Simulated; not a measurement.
# TlHgN3O6, RPBE: a self-consistent calculation at fixed positions

Program: an electronic-structure code (development build), plane waves with its own PAW datasets. The cell matches entry 1010351 of the Crystallography Open Database, at 1.003 times its volume per atom.

## Input

Lengths are in Å, energies in eV and positions fractional. Keys for the starting density, mixing and convergence are left out.

```yaml
crystal:
  lattice:
    - [5.389691, 0.0, 0.0]
    - [0.0, 5.389691, 0.0]
    - [0.0, 0.0, 5.389691]
  atoms:
    - { symbol: Tl, position: [0.0, 0.0, 0.0] }
    - { symbol: Hg, position: [0.5, 0.5, 0.5] }
    - { symbol: "N", position: [0.0, 0.5, 0.5] }
    - { symbol: "N", position: [0.5, 0.0, 0.5] }
    - { symbol: "N", position: [0.5, 0.5, 0.0] }
    - { symbol: O, position: [0.0, 0.24, 0.5] }
    - { symbol: O, position: [0.0, 0.76, 0.5] }
    - { symbol: O, position: [0.5, 0.0, 0.24] }
    - { symbol: O, position: [0.5, 0.0, 0.76] }
    - { symbol: O, position: [0.24, 0.5, 0.0] }
    - { symbol: O, position: [0.76, 0.5, 0.0] }
kpoints:
  mp_grid: { grid: [4, 4, 4], shift: [0.0, 0.0, 0.0] }
magnetization:
  spin_polarized: false
scf:
  occupations: { method: gaussian, width: 0.1368 }
  lower_state_search: "off"
hamiltonian:
  pseudopotentials: { kind: paw }
  xc: rpbe
basis:
  ecutwfc: 420
```

## Result

- Free energy: -29834.4459 eV per cell, -2712.2224 eV per atom (its zero depends on the PAW datasets)
- Energy extrapolated to zero smearing: -29834.3666 eV per cell
- Valence electrons: 84
- k-points at the start of the run: 11
- Spin: not polarised

Electrons near each atom are the smooth valence density's integral over a sphere (radii in Å: Tl 1.40, Hg 1.40, N 1.02, O 0.95). The spheres may overlap, only waves up to 11 Å⁻¹ are summed, and the values aren't ionic charges.

| Atom | Electrons |
|---|---|
| Tl 1 | 11.11 |
| Hg 2 | 18.49 |
| N 3 | 5.08 |
| N 4 | 5.08 |
| N 5 | 5.08 |
| O 6 | 5.56 |
| O 7 | 5.56 |
| O 8 | 5.56 |
| O 9 | 5.56 |
| O 10 | 5.56 |
| O 11 | 5.56 |

Long-wave Fourier components of the smooth valence density, as its integral over the cell times exp(-iG·r), in electrons:

| h k l | d, Å | Re | Im |
|---|---|---|---|
| 0 0 1 | 5.390 | -10.3 | 0.00 |
| 0 1 0 | 5.390 | -10.3 | 0.00 |
| 1 0 0 | 5.390 | -10.3 | 0.00 |
| 0 1 1 | 3.811 | 9.86 | 0.00 |
| 0 1 -1 | 3.811 | 9.86 | 0.00 |
| 1 0 1 | 3.811 | 9.86 | 0.00 |
| 1 0 -1 | 3.811 | 9.86 | 0.00 |
| 1 1 0 | 3.811 | 9.86 | 0.00 |
| 1 -1 0 | 3.811 | 9.86 | 0.00 |
| 1 1 1 | 3.112 | 2.14 | 0.00 |
| 1 1 -1 | 3.112 | 2.14 | 0.00 |
| 1 -1 1 | 3.112 | 2.14 | 0.00 |
| 1 -1 -1 | 3.112 | 2.14 | 0.00 |
| 0 0 2 | 2.695 | 33.7 | 0.00 |

This state isn't known to be the ground state.
